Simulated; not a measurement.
# Rh4C8Er4, PBE: a self-consistent calculation at fixed positions

Program: an electronic-structure code (development build), plane waves with its own PAW datasets. The cell is disordered. It was generated, and needn't be a real material.

## Input

Lengths are in Å, energies in eV and positions fractional. Keys for the starting density, mixing and convergence are left out.

```yaml
crystal:
  lattice:
    - [6.165966, -0.427606, 0.896574]
    - [0.585314, 5.355519, -0.123422]
    - [-0.346767, 1.120441, 6.963986]
  atoms:
    - { symbol: Rh, position: [0.551781, 0.111878, 0.985938] }
    - { symbol: Rh, position: [0.414774, 0.897534, 0.731695] }
    - { symbol: Rh, position: [0.633187, 0.692233, 0.340663] }
    - { symbol: Rh, position: [0.834856, 0.955622, 0.650766] }
    - { symbol: C, position: [0.574282, 0.206054, 0.542889] }
    - { symbol: C, position: [0.078497, 0.505043, 0.243648] }
    - { symbol: C, position: [0.846299, 0.450304, 0.505345] }
    - { symbol: C, position: [0.216149, 0.438561, 0.027506] }
    - { symbol: C, position: [0.544531, 0.550832, 0.63764] }
    - { symbol: C, position: [0.246953, 0.929228, 0.069384] }
    - { symbol: C, position: [0.375445, 0.598694, 0.166387] }
    - { symbol: C, position: [0.720146, 0.307984, 0.726471] }
    - { symbol: Er, position: [0.83331, 0.164285, 0.262093] }
    - { symbol: Er, position: [0.713619, 0.605121, 0.958494] }
    - { symbol: Er, position: [0.130741, 0.328987, 0.717998] }
    - { symbol: Er, position: [0.198045, 0.819804, 0.420403] }
kpoints:
  mp_grid: { grid: [3, 4, 3], shift: [0.5, 0.0, 0.5] }
magnetization:
  spin_polarized: false
scf:
  occupations: { method: fermi_dirac }
  lower_state_search: "off"
hamiltonian:
  pseudopotentials: { kind: paw }
  xc: pbe
basis:
  ecutwfc: 420
```

## Result

- Free energy: -75946.4450 eV per cell, -4746.6528 eV per atom (its zero depends on the PAW datasets)
- Energy extrapolated to zero smearing: -75945.4043 eV per cell
- Valence electrons: 188
- k-points at the start of the run: 19
- Spin: not polarised

Electrons near each atom are the smooth valence density's integral over a sphere (radii in Å: Rh 1.40, C 1.06, Er 1.40). The spheres may overlap, only waves up to 11 Å⁻¹ are summed, and the values aren't ionic charges.

| Atom | Electrons |
|---|---|
| Rh 1 | 16.37 |
| Rh 2 | 16.41 |
| Rh 3 | 16.37 |
| Rh 4 | 16.42 |
| C 5 | 3.56 |
| C 6 | 3.52 |
| C 7 | 3.58 |
| C 8 | 3.49 |
| C 9 | 3.60 |
| C 10 | 3.35 |
| C 11 | 3.59 |
| C 12 | 3.90 |
| Er 13 | 20.23 |
| Er 14 | 20.24 |
| Er 15 | 20.10 |
| Er 16 | 20.24 |

Long-wave Fourier components of the smooth valence density, as its integral over the cell times exp(-iG·r), in electrons:

| h k l | d, Å | Re | Im |
|---|---|---|---|
| 0 0 1 | 6.981 | -8.62 | 9.97 |
| 1 0 0 | 6.222 | -8.58 | 22.3 |
| 0 1 0 | 5.341 | 12.6 | 8.76 |
| 1 0 1 | 4.837 | -8.55 | 9.26 |
| 0 1 1 | 4.530 | -2.32 | -10.2 |
| 1 0 -1 | 4.474 | -31.9 | 18.6 |
| 1 1 0 | 4.105 | 1.07 | -21.7 |
| 0 1 -1 | 4.003 | -21.8 | -15.9 |
| 1 -1 0 | 4.003 | -12.1 | 17.7 |
| 1 1 1 | 3.795 | -23.7 | -35.2 |
| 1 -1 -1 | 3.542 | 5.88 | -18.6 |
| 0 0 2 | 3.490 | -14.6 | 6.39 |
| 1 -1 1 | 3.407 | -0.03 | -2.55 |
| 1 1 -1 | 3.328 | -23.7 | 33.4 |

This state isn't known to be the ground state.
